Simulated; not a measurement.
# Co3YbB2, a composed functional: a self-consistent calculation at fixed positions

Program: an electronic-structure code (development build), plane waves with its own PAW datasets. The cell is a slab in vacuum. It was generated, and needn't be a real material.

## Input

Lengths are in Å, energies in eV and positions fractional. Keys for the starting density, mixing and convergence are left out.

```yaml
crystal:
  lattice:
    - [4.907386, 0.0, 0.0]
    - [-0.07647, -2.975243, 0.0]
    - [0.0, 0.0, 14.374398]
  atoms:
    - { symbol: Co, position: [0.07026, 0.518982, 0.246603] }
    - { symbol: Co, position: [0.318159, 0.525247, 0.092303] }
    - { symbol: Co, position: [0.858026, 0.491851, 0.10773] }
    - { symbol: Yb, position: [0.557412, 0.994667, 0.244656] }
    - { symbol: B, position: [0.10171, 0.011973, 0.156813] }
    - { symbol: B, position: [0.591749, 0.02733, 0.051909] }
kpoints:
  mp_grid: { grid: [4, 6, 1], shift: [0.5, 0.5, 0.0] }
magnetization:
  spin_polarized: false
scf:
  occupations: { method: gaussian, width: 0.0527 }
  lower_state_search: "off"
hamiltonian:
  pseudopotentials: { kind: paw }
  xc: { exchange: { slater: 0.21, rpw86: 0.79 }, correlation: pbe }
basis:
  ecutwfc: 420
```

## Result

- Free energy: -29474.7965 eV per cell, -4912.4661 eV per atom (its zero depends on the PAW datasets)
- Energy extrapolated to zero smearing: -29474.7914 eV per cell
- Valence electrons: 81
- k-points at the start of the run: 12
- Spin: not polarised

Electrons near each atom are the smooth valence density's integral over a sphere (radii in Å: Co 1.39, Yb 1.40, B 1.15). The spheres may overlap, only waves up to 11 Å⁻¹ are summed, and the values aren't ionic charges.

| Atom | Electrons |
|---|---|
| Co 1 | 17.08 |
| Co 2 | 17.23 |
| Co 3 | 17.33 |
| Yb 4 | 22.22 |
| B 5 | 3.27 |
| B 6 | 2.62 |

Long-wave Fourier components of the smooth valence density, as its integral over the cell times exp(-iG·r), in electrons:

| h k l | d, Å | Re | Im |
|---|---|---|---|
| 0 0 1 | 14.374 | 32.6 | -63.2 |
| 0 0 2 | 7.187 | -27.2 | -36.6 |
| 1 0 0 | 4.906 | -2.18 | -1.41 |
| 0 0 3 | 4.792 | -13.3 | 4.78 |
| 1 0 1 | 4.643 | 0.78 | 0.08 |
| 1 0 -1 | 4.643 | 1.16 | -3.68 |
| 1 0 2 | 4.052 | 1.27 | -5.13 |
| 1 0 -2 | 4.052 | 3.85 | 0.91 |
| 0 0 4 | 3.594 | 9.08 | -12.3 |
| 1 0 3 | 3.428 | -6.45 | -6.90 |
| 1 0 -3 | 3.428 | -1.29 | 4.13 |
| 0 1 0 | 2.975 | -18.4 | 3.04 |
| 0 1 1 | 2.913 | -15.2 | 10.1 |
| 0 1 -1 | 2.913 | -20.3 | -8.26 |

This state isn't known to be the ground state.
